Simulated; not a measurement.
# BaAs2In2, a composed functional: a self-consistent calculation at fixed positions

Program: an electronic-structure code (development build), plane waves with its own PAW datasets. The cell is a known structure type with other elements put in, at an estimated volume. It was generated, and needn't be a real material.

## Input

Lengths are in Å, energies in eV and positions fractional. Keys for the starting density, mixing and convergence are left out.

```yaml
crystal:
  lattice:
    - [0.0, 4.45133, 0.0]
    - [4.45133, 0.0, 0.0]
    - [2.225665, 2.225665, -7.200747]
  atoms:
    - { symbol: Ba, position: [0.0, 0.0, 0.0] }
    - { symbol: As, position: [0.357, 0.357, 0.286] }
    - { symbol: As, position: [0.643, 0.643, 0.714] }
    - { symbol: In, position: [0.75, 0.25, 0.5] }
    - { symbol: In, position: [0.25, 0.75, 0.5] }
kpoints:
  mp_grid: { grid: [4, 4, 3], shift: [0.0, 0.0, 0.0] }
magnetization:
  spin_polarized: false
scf:
  occupations: { method: fermi_dirac }
  lower_state_search: "off"
hamiltonian:
  pseudopotentials: { kind: paw }
  xc: { exchange: r2scan, correlation: pbe }
basis:
  ecutwfc: 500
```

## Result

- Free energy: -26917.0102 eV per cell, -5383.4020 eV per atom (its zero depends on the PAW datasets)
- Energy extrapolated to zero smearing: -26916.9722 eV per cell
- Valence electrons: 66
- k-points at the start of the run: 17
- Spin: not polarised

Electrons near each atom are the smooth valence density's integral over a sphere (radii in Å: Ba 1.40, As 1.40, In 1.40). The spheres may overlap, only waves up to 11 Å⁻¹ are summed, and the values aren't ionic charges.

| Atom | Electrons |
|---|---|
| Ba 1 | 7.31 |
| As 2 | 14.15 |
| As 3 | 14.15 |
| In 4 | 11.55 |
| In 5 | 11.55 |

Long-wave Fourier components of the smooth valence density, as its integral over the cell times exp(-iG·r), in electrons:

| h k l | d, Å | Re | Im |
|---|---|---|---|
| 0 0 1 | 7.201 | -21.5 | 0.00 |
| 0 1 0 | 4.253 | -9.74 | 0.00 |
| 1 0 0 | 4.253 | -9.74 | 0.00 |
| 0 1 1 | 4.253 | -9.74 | 0.00 |
| 1 0 1 | 4.253 | -9.74 | 0.00 |
| 0 0 2 | 3.600 | 1.53 | 0.00 |
| 0 1 2 | 3.264 | 23.1 | 0.00 |
| 0 1 -1 | 3.264 | 23.1 | 0.00 |
| 1 0 2 | 3.264 | 23.1 | 0.00 |
| 1 0 -1 | 3.264 | 23.1 | 0.00 |
| 1 1 1 | 3.148 | 8.71 | 0.00 |
| 1 -1 0 | 3.148 | 8.71 | 0.00 |
| 1 1 0 | 2.884 | 13.4 | 0.00 |
| 1 -1 1 | 2.884 | 13.4 | 0.00 |

This state isn't known to be the ground state.
